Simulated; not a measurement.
# Rb2InNaF6, a composed functional: a self-consistent calculation at fixed positions

Program: an electronic-structure code (development build), plane waves with its own PAW datasets. The cell is a known structure type with other elements put in, then strained and with its atoms displaced. It was generated, and needn't be a real material.

## Input

Lengths are in Å, energies in eV and positions fractional. Keys for the starting density, mixing and convergence are left out.

```yaml
crystal:
  lattice:
    - [0.003002, 4.506812, 4.501991]
    - [4.503672, 0.002983, 4.50201]
    - [4.505575, 4.508734, 0.001079]
  atoms:
    - { symbol: Rb, position: [0.247148, 0.242848, 0.258585] }
    - { symbol: Rb, position: [0.753842, 0.744, 0.747292] }
    - { symbol: In, position: [0.99973, 0.994637, 0.998179] }
    - { symbol: Na, position: [0.506144, 0.497217, 0.503953] }
    - { symbol: F, position: [0.772842, 0.232356, 0.22918] }
    - { symbol: F, position: [0.227359, 0.773705, 0.229704] }
    - { symbol: F, position: [0.230216, 0.765328, 0.777858] }
    - { symbol: F, position: [0.776369, 0.239824, 0.767222] }
    - { symbol: F, position: [0.228295, 0.231126, 0.771989] }
    - { symbol: F, position: [0.773511, 0.773167, 0.225585] }
kpoints:
  mp_grid: { grid: [4, 4, 4], shift: [0.5, 0.5, 0.0] }
magnetization:
  spin_polarized: false
scf:
  occupations: { method: fermi_dirac }
  lower_state_search: "off"
hamiltonian:
  pseudopotentials: { kind: paw }
  xc: { exchange: { rpbe: 0.22, b88: 0.78 }, correlation: vwn5 }
basis:
  ecutwfc: 420
```

## Result

- Free energy: -18741.7422 eV per cell, -1874.1742 eV per atom (its zero depends on the PAW datasets)
- Energy extrapolated to zero smearing: -18741.7422 eV per cell
- Valence electrons: 82
- k-points at the start of the run: 32
- Spin: not polarised

Electrons near each atom are the smooth valence density's integral over a sphere (radii in Å: Rb 1.40, In 1.40, Na 1.40, F 0.96). The spheres may overlap, only waves up to 11 Å⁻¹ are summed, and the values aren't ionic charges.

| Atom | Electrons |
|---|---|
| Rb 1 | 7.45 |
| Rb 2 | 7.45 |
| In 3 | 11.80 |
| Na 4 | 8.22 |
| F 5 | 6.73 |
| F 6 | 6.73 |
| F 7 | 6.75 |
| F 8 | 6.74 |
| F 9 | 6.73 |
| F 10 | 6.75 |

Long-wave Fourier components of the smooth valence density, as its integral over the cell times exp(-iG·r), in electrons:

| h k l | d, Å | Re | Im |
|---|---|---|---|
| 1 1 1 | 5.203 | 8.06 | 0.63 |
| 0 0 1 | 5.201 | 7.46 | 0.29 |
| 0 1 0 | 5.199 | 6.98 | 0.10 |
| 1 0 0 | 5.198 | 8.38 | 0.26 |
| 1 0 1 | 4.506 | 18.4 | -0.45 |
| 0 1 1 | 4.503 | 18.3 | -0.22 |
| 1 1 0 | 4.502 | 18.4 | -0.78 |
| 1 1 2 | 3.187 | 13.1 | 0.84 |
| 2 1 1 | 3.185 | 13.2 | 0.37 |
| 0 1 -1 | 3.184 | 12.9 | 2.16 |
| 1 2 1 | 3.184 | 12.8 | 0.46 |
| 1 -1 0 | 3.184 | 12.9 | -1.10 |
| 1 0 -1 | 3.183 | 13.1 | -0.27 |
| 2 1 2 | 2.718 | -1.30 | 1.23 |

This state isn't known to be the ground state.
